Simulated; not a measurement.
# H2O2CoC2, r2SCAN: a self-consistent calculation at fixed positions

Program: an electronic-structure code (development build), plane waves with its own PAW datasets. The cell is a known structure type with other elements put in, at an estimated volume. It was generated, and needn't be a real material.

## Input

Lengths are in Å, energies in eV and positions fractional. Keys for the starting density, mixing and convergence are left out.

```yaml
crystal:
  lattice:
    - [2.63971711, 0.0, 0.0]
    - [-1.31985354, 2.28606125, 0.0]
    - [0.0, 0.0, 27.75815214]
  atoms:
    - { symbol: H, position: [0.66667, 0.33333, 0.38552] }
    - { symbol: O, position: [0.66667, 0.33333, 0.41882] }
    - { symbol: Co, position: [0.0, 0.0, 0.45953] }
    - { symbol: O, position: [0.33333, 0.66667, 0.49966] }
    - { symbol: H, position: [0.33333, 0.66667, 0.53303] }
    - { symbol: C, position: [0.0, 0.0, 0.61502] }
    - { symbol: C, position: [0.66667, 0.33333, 0.61502] }
kpoints:
  mp_grid: { grid: [8, 8, 1], shift: [0.0, 0.0, 0.5] }
magnetization:
  spin_polarized: false
scf:
  occupations: { method: fermi_dirac }
  lower_state_search: "off"
hamiltonian:
  pseudopotentials: { kind: paw }
  xc: r2scan
basis:
  ecutwfc: 500
```

## Result

- Free energy: -6801.0047 eV per cell, -971.5721 eV per atom (its zero depends on the PAW datasets)
- Energy extrapolated to zero smearing: -6800.9433 eV per cell
- Valence electrons: 39
- k-points at the start of the run: 10
- Spin: not polarised

Electrons near each atom are the smooth valence density's integral over a sphere (radii in Å: H 0.66, O 0.95, Co 1.39, C 1.06). The spheres may overlap, only waves up to 11 Å⁻¹ are summed, and the values aren't ionic charges.

| Atom | Electrons |
|---|---|
| H 1 | 1.16 |
| O 2 | 6.04 |
| Co 3 | 18.30 |
| O 4 | 6.05 |
| H 5 | 1.15 |
| C 6 | 4.31 |
| C 7 | 4.31 |

Long-wave Fourier components of the smooth valence density, as its integral over the cell times exp(-iG·r), in electrons:

| h k l | d, Å | Re | Im |
|---|---|---|---|
| 0 0 1 | 27.758 | -35.3 | -2.37 |
| 0 0 2 | 13.879 | 25.6 | 6.04 |
| 0 0 3 | 9.253 | -13.9 | -11.2 |
| 0 0 4 | 6.939 | 4.30 | 16.5 |
| 0 0 5 | 5.552 | 0.84 | -19.9 |
| 0 0 6 | 4.626 | -1.69 | 19.7 |
| 0 0 7 | 3.966 | 0.27 | -15.8 |
| 0 0 8 | 3.470 | 1.00 | 9.70 |
| 0 0 9 | 3.084 | -0.63 | -3.66 |
| 0 0 10 | 2.776 | -1.44 | -0.46 |
| 0 0 11 | 2.523 | 4.17 | 2.01 |
| 0 0 12 | 2.313 | -6.27 | -1.62 |
| 1 0 0 | 2.286 | 7.52 | 1.39 |
| 1 -1 0 | 2.286 | 7.52 | -1.39 |

This state isn't known to be the ground state.
